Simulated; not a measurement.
# NBrSr2, PBE: a self-consistent calculation at fixed positions

Program: an electronic-structure code (development build), plane waves with its own PAW datasets. The cell is a known structure type with other elements put in, then strained and with its atoms displaced. It was generated, and needn't be a real material.

## Input

Lengths are in Å, energies in eV and positions fractional. Keys for the starting density, mixing and convergence are left out.

```yaml
crystal:
  lattice:
    - [1.976469, 3.503497, -0.002002]
    - [-2.009653, 3.522656, -0.008196]
    - [0.022157, -2.352598, 7.205477]
  atoms:
    - { symbol: "N", position: [0.52257, 0.502456, 0.514799] }
    - { symbol: Br, position: [0.996653, 0.033533, 0.000866] }
    - { symbol: Sr, position: [0.214699, 0.209164, 0.68484] }
    - { symbol: Sr, position: [0.762659, 0.773123, 0.299769] }
kpoints:
  mp_grid: { grid: [5, 5, 3], shift: [0.0, 0.5, 0.0] }
magnetization:
  spin_polarized: false
scf:
  occupations: { method: fermi_dirac }
  lower_state_search: "off"
hamiltonian:
  pseudopotentials: { kind: paw }
  xc: pbe
basis:
  ecutwfc: 420
```

## Result

- Free energy: -10260.5806 eV per cell, -2565.1451 eV per atom (its zero depends on the PAW datasets)
- Energy extrapolated to zero smearing: -10260.5805 eV per cell
- Valence electrons: 32
- k-points at the start of the run: 38
- Spin: not polarised

Electrons near each atom are the smooth valence density's integral over a sphere (radii in Å: N 1.02, Br 1.40, Sr 1.40). The spheres may overlap, only waves up to 11 Å⁻¹ are summed, and the values aren't ionic charges.

| Atom | Electrons |
|---|---|
| N 1 | 4.62 |
| Br 2 | 6.16 |
| Sr 3 | 8.13 |
| Sr 4 | 8.07 |

Long-wave Fourier components of the smooth valence density, as the integral over the cell of the density times exp(-iG·r), in electrons:

| h k l | d, Å | Re | Im |
|---|---|---|---|
| 0 0 1 | 7.202 | -4.90 | 0.17 |
| 0 0 2 | 3.601 | -0.53 | -1.63 |
| 1 1 -1 | 3.469 | -0.33 | -0.39 |
| 0 1 0 | 3.435 | 1.66 | -0.60 |
| 1 0 0 | 3.410 | 1.22 | 0.74 |
| 1 1 0 | 3.338 | -2.53 | -2.52 |
| 0 1 -1 | 3.317 | -3.07 | -0.48 |
| 1 0 -1 | 3.288 | -2.89 | -0.32 |
| 1 1 -2 | 2.949 | 14.8 | -0.16 |
| 0 1 1 | 2.921 | 13.8 | -0.17 |
| 1 0 1 | 2.911 | 13.9 | 0.16 |
| 1 1 1 | 2.722 | 4.53 | 1.21 |
| 0 1 -2 | 2.716 | 3.25 | -1.14 |
| 1 0 -2 | 2.696 | 3.55 | -0.16 |

This state isn't known to be the ground state.
